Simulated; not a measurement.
# B2Cd2As4, r2SCAN: a self-consistent calculation at fixed positions

Program: an electronic-structure code (development build), plane waves with its own PAW datasets. The cell is a known structure type with other elements put in, then strained and with its atoms displaced. It was generated, and needn't be a real material.

## Input

Lengths are in Å, energies in eV and positions fractional. Keys for the starting density, mixing and convergence are left out.

```yaml
crystal:
  lattice:
    - [0.011648, 5.392244, 0.054983]
    - [5.686952, 0.011648, 0.114814]
    - [2.741599, 2.65037, -5.051423]
  atoms:
    - { symbol: B, position: [0.500219, 0.493768, 0.010301] }
    - { symbol: B, position: [0.251717, 0.741386, 0.500423] }
    - { symbol: Cd, position: [0.002508, 0.997591, 0.995308] }
    - { symbol: Cd, position: [0.752725, 0.253126, 0.505318] }
    - { symbol: As, position: [0.381275, 0.411174, 0.745326] }
    - { symbol: As, position: [0.582258, 0.117667, 0.251927] }
    - { symbol: As, position: [0.867727, 0.847425, 0.754419] }
    - { symbol: As, position: [0.159495, 0.6312, 0.252042] }
kpoints:
  mp_grid: { grid: [4, 4, 4], shift: [0.0, 0.0, 0.5] }
magnetization:
  spin_polarized: false
scf:
  occupations: { method: gaussian, width: 0.0116 }
  lower_state_search: "off"
hamiltonian:
  pseudopotentials: { kind: paw }
  xc: r2scan
basis:
  ecutwfc: 500
```

## Result

- Free energy: -36305.0793 eV per cell, -4538.1349 eV per atom (its zero depends on the PAW datasets)
- Energy extrapolated to zero smearing: -36305.0791 eV per cell
- Valence electrons: 106
- k-points at the start of the run: 32
- Spin: not polarised

Electrons near each atom are the smooth valence density's integral over a sphere (radii in Å: B 1.15, Cd 1.40, As 1.40). The spheres may overlap, only waves up to 11 Å⁻¹ are summed, and the values aren't ionic charges.

| Atom | Electrons |
|---|---|
| B 1 | 2.52 |
| B 2 | 2.57 |
| Cd 3 | 19.14 |
| Cd 4 | 19.12 |
| As 5 | 14.26 |
| As 6 | 14.21 |
| As 7 | 14.25 |
| As 8 | 14.29 |

Long-wave Fourier components of the smooth valence density, as its integral over the cell times exp(-iG·r), in electrons:

| h k l | d, Å | Re | Im |
|---|---|---|---|
| 0 0 1 | 5.132 | -0.34 | 0.94 |
| 0 1 0 | 5.061 | 11.7 | -10.2 |
| 0 1 1 | 4.888 | 13.3 | 11.8 |
| 1 0 0 | 4.813 | 10.0 | 10.8 |
| 1 0 1 | 4.734 | 9.24 | -10.3 |
| 1 1 1 | 3.918 | -0.37 | 2.31 |
| 1 -1 0 | 3.904 | 0.16 | -0.28 |
| 1 1 0 | 3.181 | 30.7 | 39.9 |
| 1 -1 1 | 3.128 | 29.6 | 39.8 |
| 1 -1 -1 | 3.087 | 31.4 | -40.8 |
| 1 1 2 | 3.052 | 29.5 | -40.2 |
| 0 1 -1 | 2.986 | 14.7 | 15.5 |
| 1 0 -1 | 2.916 | 16.7 | -14.9 |
| 0 1 2 | 2.880 | 12.0 | -13.4 |

This state isn't known to be the ground state.
